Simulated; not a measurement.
# FeSnAg2S4, HSE06: a self-consistent calculation at fixed positions

Program: an electronic-structure code (development build), plane waves with its own PAW datasets. The cell is strained, with displaced atoms. It was generated, and needn't be a real material.

## Input

Lengths are in Å, energies in eV and positions fractional. Keys for the starting density, mixing and convergence are left out.

```yaml
crystal:
  lattice:
    - [0.00283, 5.977022, -0.118457]
    - [5.84386, 0.00283, -0.147382]
    - [3.064051, 3.103017, -5.637653]
  atoms:
    - { symbol: Fe, position: [0.006434, 0.001306, 0.015037] }
    - { symbol: Sn, position: [0.497842, 0.489294, 0.020391] }
    - { symbol: Ag, position: [0.236498, 0.739254, 0.506697] }
    - { symbol: Ag, position: [0.769219, 0.266085, 0.471429] }
    - { symbol: S, position: [0.408074, 0.361362, 0.709986] }
    - { symbol: S, position: [0.617963, 0.146406, 0.230013] }
    - { symbol: S, position: [0.91996, 0.911394, 0.713378] }
    - { symbol: S, position: [0.131261, 0.591923, 0.257711] }
kpoints:
  mp_grid: { grid: [2, 2, 2], shift: [0, 0, 0] }
magnetization:
  spin_polarized: false
scf:
  occupations: { method: fermi_dirac, width: 0.1145 }
hamiltonian:
  pseudopotentials: { kind: paw }
  xc: hse06
basis:
  ecutwfc: 420
```

## Result

The hybrid ran on the mesh above. Its free energy and density were then corrected to a 4×4×4 mesh, by adding the change that a PBE run showed between the two meshes.

- Free energy: -29303.5355 eV per cell, -3662.9419 eV per atom (its zero depends on the PAW datasets)
- Valence electrons: 92
- k-points at the start of the run: 8
- Spin: not polarised

Electrons near each atom are the smooth valence density's integral over a sphere (radii in Å: Fe 1.40, Sn 1.40, Ag 1.40, S 1.32). The spheres may overlap, only waves up to 11 Å⁻¹ are summed, and the values aren't ionic charges.

| Atom | Electrons |
|---|---|
| Fe 1 | 14.97 |
| Sn 2 | 12.25 |
| Ag 3 | 18.16 |
| Ag 4 | 18.35 |
| S 5 | 5.32 |
| S 6 | 5.49 |
| S 7 | 5.30 |
| S 8 | 5.51 |

Long-wave Fourier components of the smooth valence density, as its integral over the cell times exp(-iG·r), in electrons:

| h k l | d, Å | Re | Im |
|---|---|---|---|
| 0 0 1 | 5.496 | -9.39 | -5.10 |
| 1 0 1 | 5.340 | 2.43 | 0.62 |
| 0 1 1 | 5.268 | 2.18 | 1.01 |
| 1 0 0 | 5.162 | 6.04 | -1.41 |
| 0 1 0 | 5.051 | -0.01 | -3.05 |
| 1 -1 0 | 4.176 | -7.43 | -2.04 |
| 1 1 1 | 4.174 | -7.18 | -2.18 |
| 1 1 2 | 3.432 | 49.8 | -14.2 |
| 1 -1 -1 | 3.338 | 44.6 | -12.4 |
| 1 -1 1 | 3.312 | 46.7 | 10.8 |
| 1 1 0 | 3.225 | 48.0 | 10.5 |
| 1 0 2 | 3.181 | 0.71 | 0.19 |
| 0 1 2 | 3.177 | 5.91 | 0.24 |
| 1 0 -1 | 3.069 | -2.35 | -0.02 |

This state isn't known to be the ground state.
